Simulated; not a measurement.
# Mg3Pt, PBE: a self-consistent calculation at fixed positions

Program: an electronic-structure code (development build), plane waves with its own PAW datasets. The cell is a known structure type with other elements put in, at an estimated volume. It was generated, and needn't be a real material.

## Input

Lengths are in Å, energies in eV and positions fractional. Keys for the starting density, mixing and convergence are left out.

```yaml
crystal:
  lattice:
    - [0.0, 3.483853, 3.483853]
    - [3.483853, 0.0, 3.483853]
    - [3.483853, 3.483853, 0.0]
  atoms:
    - { symbol: Mg, position: [0.5, 0.5, 0.5] }
    - { symbol: Pt, position: [0.0, 0.0, 0.0] }
    - { symbol: Mg, position: [0.25, 0.25, 0.25] }
    - { symbol: Mg, position: [0.75, 0.75, 0.75] }
kpoints:
  mp_grid: { grid: [5, 5, 5], shift: [0.0, 0.0, 0.0] }
magnetization:
  spin_polarized: false
scf:
  occupations: { method: fermi_dirac }
  lower_state_search: "off"
hamiltonian:
  pseudopotentials: { kind: paw }
  xc: pbe
basis:
  ecutwfc: 420
```

## Result

- Free energy: -18295.9985 eV per cell, -4573.9996 eV per atom (its zero depends on the PAW datasets)
- Energy extrapolated to zero smearing: -18295.9740 eV per cell
- Valence electrons: 48
- k-points at the start of the run: 10
- Spin: not polarised

Electrons near each atom are the smooth valence density's integral over a sphere (radii in Å: Mg 1.40, Pt 1.40). The spheres may overlap, only waves up to 11 Å⁻¹ are summed, and the values aren't ionic charges.

| Atom | Electrons |
|---|---|
| Mg 1 | 8.82 |
| Pt 2 | 16.73 |
| Mg 3 | 8.85 |
| Mg 4 | 8.85 |

Long-wave Fourier components of the smooth valence density, as the integral over the cell of the density times exp(-iG·r), in electrons:

| h k l | d, Å | Re | Im |
|---|---|---|---|
| 0 0 1 | 4.023 | 5.61 | 0.00 |
| 0 1 0 | 4.023 | 5.61 | 0.00 |
| 1 0 0 | 4.023 | 5.61 | 0.00 |
| 1 1 1 | 4.023 | 5.61 | 0.00 |
| 0 1 1 | 3.484 | 4.76 | 0.00 |
| 1 0 1 | 3.484 | 4.76 | 0.00 |
| 1 1 0 | 3.484 | 4.76 | 0.00 |
| 0 1 -1 | 2.463 | 27.9 | 0.00 |
| 1 0 -1 | 2.463 | 27.9 | 0.00 |
| 1 1 2 | 2.463 | 27.9 | 0.00 |
| 1 2 1 | 2.463 | 27.9 | 0.00 |
| 1 -1 0 | 2.463 | 27.9 | 0.00 |
| 2 1 1 | 2.463 | 27.9 | 0.00 |
| 0 1 2 | 2.101 | 0.94 | 0.00 |

This state isn't known to be the ground state.
